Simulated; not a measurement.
# In2Sn4S8Br2, a composed functional: a self-consistent calculation at fixed positions

Program: an electronic-structure code (development build), plane waves with its own PAW datasets. The cell is a known structure type with other elements put in, at an estimated volume. It was generated, and needn't be a real material.

## Input

Lengths are in Å, energies in eV and positions fractional. Keys for the starting density, mixing and convergence are left out.

```yaml
crystal:
  lattice:
    - [0.0, 3.895369, 0.0]
    - [10.162511, -1.947685, 0.0]
    - [-4.444871, 1.947685, -10.259931]
  atoms:
    - { symbol: In, position: [0.33668, 0.10714, 0.43378] }
    - { symbol: In, position: [0.66332, 0.89286, 0.56622] }
    - { symbol: Sn, position: [0.04659, 0.31008, 0.2169] }
    - { symbol: Sn, position: [0.95341, 0.68992, 0.7831] }
    - { symbol: Sn, position: [0.70494, 0.31292, 0.90304] }
    - { symbol: Sn, position: [0.29506, 0.68708, 0.09696] }
    - { symbol: S, position: [0.2123, 0.0764, 0.6518] }
    - { symbol: S, position: [0.7877, 0.9236, 0.3482] }
    - { symbol: S, position: [0.3195, 0.5075, 0.8685] }
    - { symbol: S, position: [0.6805, 0.4925, 0.1315] }
    - { symbol: S, position: [0.1013, 0.1779, 0.9753] }
    - { symbol: S, position: [0.8987, 0.8221, 0.0247] }
    - { symbol: S, position: [0.4634, 0.139, 0.2122] }
    - { symbol: S, position: [0.5366, 0.861, 0.7878] }
    - { symbol: Br, position: [0.89602, 0.32676, 0.53472] }
    - { symbol: Br, position: [0.10398, 0.67324, 0.46528] }
kpoints:
  mp_grid: { grid: [5, 2, 2], shift: [0.5, 0.5, 0.0] }
magnetization:
  spin_polarized: false
scf:
  occupations: { method: fermi_dirac }
  lower_state_search: "off"
hamiltonian:
  pseudopotentials: { kind: paw }
  xc: { exchange: slater, correlation: vwn5 }
basis:
  ecutwfc: 420
```

## Result

- Free energy: -46787.8461 eV per cell, -2924.2404 eV per atom (its zero depends on the PAW datasets)
- Energy extrapolated to zero smearing: -46787.7148 eV per cell
- Valence electrons: 144
- k-points at the start of the run: 10
- Spin: not polarised

Electrons near each atom are the smooth valence density's integral over a sphere (radii in Å: In 1.40, Sn 1.40, S 1.32, Br 1.40). The spheres may overlap, only waves up to 11 Å⁻¹ are summed, and the values aren't ionic charges.

| Atom | Electrons |
|---|---|
| In 1 | 11.42 |
| In 2 | 11.42 |
| Sn 3 | 12.15 |
| Sn 4 | 12.15 |
| Sn 5 | 12.11 |
| Sn 6 | 12.11 |
| S 7 | 5.24 |
| S 8 | 5.24 |
| S 9 | 5.19 |
| S 10 | 5.19 |
| S 11 | 5.20 |
| S 12 | 5.20 |
| S 13 | 5.19 |
| S 14 | 5.19 |
| Br 15 | 6.02 |
| Br 16 | 6.02 |

Long-wave Fourier components of the smooth valence density, as its integral over the cell times exp(-iG·r), in electrons:

| h k l | d, Å | Re | Im |
|---|---|---|---|
| 0 0 1 | 10.260 | 6.72 | 0.00 |
| 0 1 0 | 9.325 | 4.06 | 0.00 |
| 0 1 -1 | 8.877 | -11.8 | 0.00 |
| 0 1 1 | 5.841 | -40.3 | 0.00 |
| 0 1 -2 | 5.515 | -3.75 | 0.00 |
| 0 0 2 | 5.130 | 7.55 | 0.00 |
| 0 2 -1 | 5.072 | -12.4 | 0.00 |
| 0 2 0 | 4.662 | -25.0 | 0.00 |
| 0 2 -2 | 4.439 | -0.55 | 0.00 |
| 0 1 2 | 3.889 | 18.1 | 0.00 |
| 1 -1 1 | 3.805 | 7.70 | 0.00 |
| 1 0 0 | 3.805 | 7.70 | 0.00 |
| 0 1 -3 | 3.725 | -16.8 | 0.00 |
| 0 2 1 | 3.724 | -19.1 | 0.00 |

This state isn't known to be the ground state.
